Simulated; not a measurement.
# Bi4O3FI4, a composed functional: a self-consistent calculation at fixed positions

Program: an electronic-structure code (development build), plane waves with its own PAW datasets. The cell is a crystal's, with a point defect. It was generated, and needn't be a real material.

## Input

Lengths are in Å, energies in eV and positions fractional. Keys for the starting density, mixing and convergence are left out.

```yaml
crystal:
  lattice:
    - [7.977243, -0.096247, 0.063732]
    - [-0.048124, 4.161319, -0.095234]
    - [4.061253, -0.265191, 9.452486]
  atoms:
    - { symbol: Bi, position: [0.435503, 0.491547, 0.11776] }
    - { symbol: Bi, position: [0.931925, 0.510989, 0.136788] }
    - { symbol: Bi, position: [0.342258, 0.976199, 0.845454] }
    - { symbol: Bi, position: [0.802828, 0.006611, 0.867229] }
    - { symbol: O, position: [0.003635, 0.984289, 0.996843] }
    - { symbol: O, position: [0.504295, 0.977417, 0.999094] }
    - { symbol: O, position: [0.26234, 0.500904, 0.994827] }
    - { symbol: F, position: [0.734227, 0.498658, 0.988528] }
    - { symbol: I, position: [0.167407, 0.490546, 0.662888] }
    - { symbol: I, position: [0.700517, 0.492114, 0.654493] }
    - { symbol: I, position: [0.100642, 0.95578, 0.333791] }
    - { symbol: I, position: [0.559288, 0.031538, 0.344186] }
kpoints:
  mp_grid: { grid: [3, 4, 2], shift: [0.0, 0.0, 0.0] }
magnetization:
  spin_polarized: false
scf:
  occupations: { method: fermi_dirac }
  lower_state_search: "off"
hamiltonian:
  pseudopotentials: { kind: paw }
  xc: { exchange: rpw86, correlation: lyp }
basis:
  ecutwfc: 420
```

## Result

- Free energy: -82649.2231 eV per cell, -6887.4353 eV per atom (its zero depends on the PAW datasets)
- Energy extrapolated to zero smearing: -82649.1588 eV per cell
- Valence electrons: 153
- k-points at the start of the run: 14
- Spin: not polarised

Electrons near each atom are the smooth valence density's integral over a sphere (radii in Å: Bi 1.40, O 0.95, F 0.96, I 1.40). The spheres may overlap, only waves up to 11 Å⁻¹ are summed, and the values aren't ionic charges.

| Atom | Electrons |
|---|---|
| Bi 1 | 12.67 |
| Bi 2 | 12.52 |
| Bi 3 | 12.51 |
| Bi 4 | 12.63 |
| O 5 | 5.55 |
| O 6 | 5.68 |
| O 7 | 5.61 |
| F 8 | 6.76 |
| I 9 | 15.08 |
| I 10 | 15.08 |
| I 11 | 15.08 |
| I 12 | 15.08 |

Long-wave Fourier components of the smooth valence density, as its integral over the cell times exp(-iG·r), in electrons:

| h k l | d, Å | Re | Im |
|---|---|---|---|
| 0 0 1 | 9.412 | 26.0 | 2.38 |
| 1 0 1 | 7.383 | -6.52 | 3.10 |
| 1 0 0 | 7.304 | -3.07 | 0.38 |
| 1 0 2 | 4.968 | -2.03 | -1.28 |
| 1 0 -1 | 4.896 | 0.72 | 2.27 |
| 0 0 2 | 4.706 | -6.20 | 0.59 |
| 0 1 0 | 4.157 | -1.73 | 2.12 |
| 2 0 1 | 3.987 | -0.48 | -4.74 |
| 0 1 -1 | 3.869 | -3.11 | 14.1 |
| 0 1 1 | 3.740 | -0.58 | -9.70 |
| 2 0 2 | 3.691 | 4.17 | 12.0 |
| 1 -1 1 | 3.685 | -3.63 | 4.10 |
| 2 0 0 | 3.652 | -2.57 | -9.00 |
| 1 -1 0 | 3.618 | -8.51 | -7.88 |

This state isn't known to be the ground state.
